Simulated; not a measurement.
# Os2O4, r2SCAN: a self-consistent calculation at fixed positions

Program: an electronic-structure code (development build), plane waves with its own PAW datasets. The cell is a known structure type with other elements put in, at an estimated volume. It was generated, and needn't be a real material.

## Input

Lengths are in Å, energies in eV and positions fractional. Keys for the starting density, mixing and convergence are left out.

```yaml
crystal:
  lattice:
    - [4.67760822, 0.0, 0.0]
    - [0.0, 4.67760822, 0.0]
    - [0.0, 0.0, 3.0748336]
  atoms:
    - { symbol: Os, position: [0.0, 0.0, 0.0], spin: 4.0 }
    - { symbol: Os, position: [0.5, 0.5, 0.5], spin: 4.0 }
    - { symbol: O, position: [0.304, 0.304, 0.0] }
    - { symbol: O, position: [0.696, 0.696, 0.0] }
    - { symbol: O, position: [0.804, 0.196, 0.5] }
    - { symbol: O, position: [0.196, 0.804, 0.5] }
kpoints:
  mp_grid: { grid: [4, 4, 6], shift: [0.0, 0.0, 0.5] }
magnetization:
  spin_polarized: true
scf:
  occupations: { method: fermi_dirac }
hamiltonian:
  pseudopotentials: { kind: paw }
  xc: r2scan
basis:
  ecutwfc: 500
```

## Result

- Free energy: -25065.2378 eV per cell, -4177.5396 eV per atom (its zero depends on the PAW datasets)
- Energy extrapolated to zero smearing: -25065.1782 eV per cell
- Valence electrons: 56
- k-points at the start of the run: 48 (the crystal's symmetry wasn't imposed)
- Spin: collinear
- Total spin moment of the cell: about 0.0 μB

Electrons near each atom are the smooth valence density's integral over a sphere (radii in Å: Os 1.40, O 0.95). The spheres may overlap, only waves up to 11 Å⁻¹ are summed, and the values aren't ionic charges. The spin moments are the program's own, from other spheres that don't overlap.

| Atom | Electrons | Spin moment, μB |
|---|---|---|
| Os 1 | 15.24 | -0.65 |
| Os 2 | 15.24 | 0.65 |
| O 3 | 5.79 | 0.04 |
| O 4 | 5.79 | 0.04 |
| O 5 | 5.79 | -0.04 |
| O 6 | 5.79 | -0.04 |

Long-wave Fourier components of the smooth valence density, as its integral over the cell times exp(-iG·r), in electrons:

| h k l | d, Å | Re | Im |
|---|---|---|---|
| 1 1 0 | 3.308 | 21.5 | 0.00 |
| 1 -1 0 | 3.308 | 21.5 | 0.00 |
| 0 1 1 | 2.569 | 9.83 | 0.00 |
| 0 1 -1 | 2.569 | 9.83 | 0.00 |
| 1 0 1 | 2.569 | 9.83 | 0.00 |
| 1 0 -1 | 2.569 | 9.83 | 0.00 |
| 0 2 0 | 2.339 | 2.13 | 0.00 |
| 2 0 0 | 2.339 | 2.13 | 0.00 |
| 1 1 1 | 2.252 | -12.3 | 0.00 |
| 1 1 -1 | 2.252 | -12.3 | 0.00 |
| 1 -1 1 | 2.252 | 12.3 | 0.00 |
| 1 -1 -1 | 2.252 | 12.3 | 0.00 |
| 1 2 0 | 2.092 | 7.64 | 0.00 |
| 1 -2 0 | 2.092 | -7.64 | 0.00 |

This state isn't known to be the ground state.
